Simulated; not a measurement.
# I6TiAg, PBE with spin-orbit coupling: a self-consistent calculation at fixed positions

Program: an electronic-structure code (development build), plane waves with its own PAW datasets. The cell is a known structure type with other elements put in, at an estimated volume. It was generated, and needn't be a real material.

## Input

Lengths are in Å, energies in eV and positions fractional. Keys for the starting density, mixing and convergence are left out.

```yaml
crystal:
  lattice:
    - [7.550635, 0.0, 0.0]
    - [-3.600072, 6.638793, 0.0]
    - [-0.184054, -4.385558, 7.049351]
  atoms:
    - { symbol: I, position: [0.5802, 0.4397, 0.7236] }
    - { symbol: I, position: [0.4198, 0.5603, 0.2764] }
    - { symbol: Ti, position: [0.5, 0.0, 0.5] }
    - { symbol: I, position: [0.2685, 0.8775, 0.7277] }
    - { symbol: I, position: [0.7315, 0.1225, 0.2723] }
    - { symbol: I, position: [0.8632, 0.1258, 0.7329] }
    - { symbol: I, position: [0.1368, 0.8742, 0.2671] }
    - { symbol: Ag, position: [0.0, 0.0, 0.0] }
kpoints:
  mp_grid: { grid: [3, 3, 3], shift: [0.0, 0.0, 0.0] }
magnetization:
  noncollinear: true
  spin_orbit: true
scf:
  occupations: { method: cold, width: 0.0141 }
hamiltonian:
  pseudopotentials: { kind: paw_fr }
  xc: pbe
basis:
  ecutwfc: 420
```

## Result

- Free energy: -55191.5173 eV per cell, -6898.9397 eV per atom (its zero depends on the PAW datasets)
- Energy extrapolated to zero smearing: -55191.5173 eV per cell
- Valence electrons: 133
- k-points at the start of the run: 14
- Spin: spinor wavefunctions, with every site's spin moment under 0.01 μB

Electrons near each atom are the smooth valence density's integral over a sphere (radii in Å: I 1.40, Ti 1.40, Ag 1.40). The spheres may overlap, only waves up to 11 Å⁻¹ are summed, and the values aren't ionic charges.

| Atom | Electrons |
|---|---|
| I 1 | 15.05 |
| I 2 | 15.05 |
| Ti 3 | 10.72 |
| I 4 | 15.04 |
| I 5 | 15.04 |
| I 6 | 15.04 |
| I 7 | 15.04 |
| Ag 8 | 17.75 |

Long-wave Fourier components of the smooth valence density, as its integral over the cell times exp(-iG·r), in electrons:

| h k l | d, Å | Re | Im |
|---|---|---|---|
| 0 0 1 | 7.049 | -5.80 | 0.00 |
| 0 1 -1 | 6.324 | -5.30 | 0.00 |
| 1 0 0 | 6.323 | -3.34 | 0.00 |
| 1 -1 0 | 6.222 | 0.22 | 0.00 |
| 0 1 0 | 5.637 | 40.7 | 0.00 |
| 1 0 -1 | 5.636 | 36.2 | 0.00 |
| 1 -1 1 | 5.503 | 38.0 | 0.00 |
| 0 1 -2 | 4.124 | 13.1 | 0.00 |
| 1 0 1 | 4.124 | 19.8 | 0.00 |
| 1 -1 -1 | 4.121 | 14.0 | 0.00 |
| 1 1 -1 | 3.863 | -5.90 | 0.00 |
| 1 -2 1 | 3.775 | -10.5 | 0.00 |
| 2 -1 0 | 3.774 | -13.7 | 0.00 |
| 0 1 1 | 3.576 | 14.4 | 0.00 |

This state isn't known to be the ground state.
